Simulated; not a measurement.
# La3Mg3Ag3, PBE: a self-consistent calculation at fixed positions

Program: an electronic-structure code (development build), plane waves with its own PAW datasets. The cell is a known structure type with other elements put in, at an estimated volume. It was generated, and needn't be a real material.

## Input

Lengths are in Å, energies in eV and positions fractional. Keys for the starting density, mixing and convergence are left out.

```yaml
crystal:
  lattice:
    - [7.858662, 0.0, 0.0]
    - [-3.929331, 6.805801, 0.0]
    - [0.0, 0.0, 4.288018]
  atoms:
    - { symbol: La, position: [0.58449, 0.0, 0.0] }
    - { symbol: La, position: [0.41551, 0.41551, 0.0] }
    - { symbol: La, position: [0.0, 0.58449, 0.0] }
    - { symbol: Mg, position: [0.239, 0.0, 0.5] }
    - { symbol: Mg, position: [0.761, 0.761, 0.5] }
    - { symbol: Mg, position: [0.0, 0.239, 0.5] }
    - { symbol: Ag, position: [0.3333, 0.6667, 0.5] }
    - { symbol: Ag, position: [0.6667, 0.3333, 0.5] }
    - { symbol: Ag, position: [0.0, 0.0, 0.0] }
kpoints:
  mp_grid: { grid: [3, 3, 4], shift: [0.0, 0.0, 0.5] }
magnetization:
  spin_polarized: false
scf:
  occupations: { method: fermi_dirac, width: 0.0347 }
  lower_state_search: "off"
hamiltonian:
  pseudopotentials: { kind: paw }
  xc: pbe
basis:
  ecutwfc: 420
```

## Result

- Free energy: -47295.7625 eV per cell, -5255.0847 eV per atom (its zero depends on the PAW datasets)
- Energy extrapolated to zero smearing: -47295.7391 eV per cell
- Valence electrons: 120
- k-points at the start of the run: 8
- Spin: not polarised

Electrons near each atom are the smooth valence density's integral over a sphere (radii in Å: La 1.40, Mg 1.40, Ag 1.40). The spheres may overlap, only waves up to 11 Å⁻¹ are summed, and the values aren't ionic charges.

| Atom | Electrons |
|---|---|
| La 1 | 8.18 |
| La 2 | 8.18 |
| La 3 | 8.18 |
| Mg 4 | 8.95 |
| Mg 5 | 8.95 |
| Mg 6 | 8.95 |
| Ag 7 | 18.14 |
| Ag 8 | 18.14 |
| Ag 9 | 18.14 |

Long-wave Fourier components of the smooth valence density, as its integral over the cell times exp(-iG·r), in electrons:

| h k l | d, Å | Re | Im |
|---|---|---|---|
| 0 1 0 | 6.806 | 4.07 | 0.00 |
| 1 0 0 | 6.806 | 4.07 | 0.00 |
| 1 -1 0 | 6.806 | 4.05 | 0.00 |
| 0 0 1 | 4.288 | -20.8 | 0.00 |
| 1 1 0 | 3.929 | 30.5 | -3.83 |
| 2 -1 0 | 3.929 | 30.5 | 3.83 |
| 1 -2 0 | 3.929 | 30.5 | -3.83 |
| 0 1 1 | 3.628 | 15.9 | 0.00 |
| 0 1 -1 | 3.628 | 15.9 | 0.00 |
| 1 0 1 | 3.628 | 15.9 | 0.00 |
| 1 0 -1 | 3.628 | 15.9 | 0.00 |
| 1 -1 1 | 3.628 | 16.0 | 0.00 |
| 1 -1 -1 | 3.628 | 16.0 | 0.00 |
| 0 2 0 | 3.403 | 2.15 | 0.00 |

This state isn't known to be the ground state.
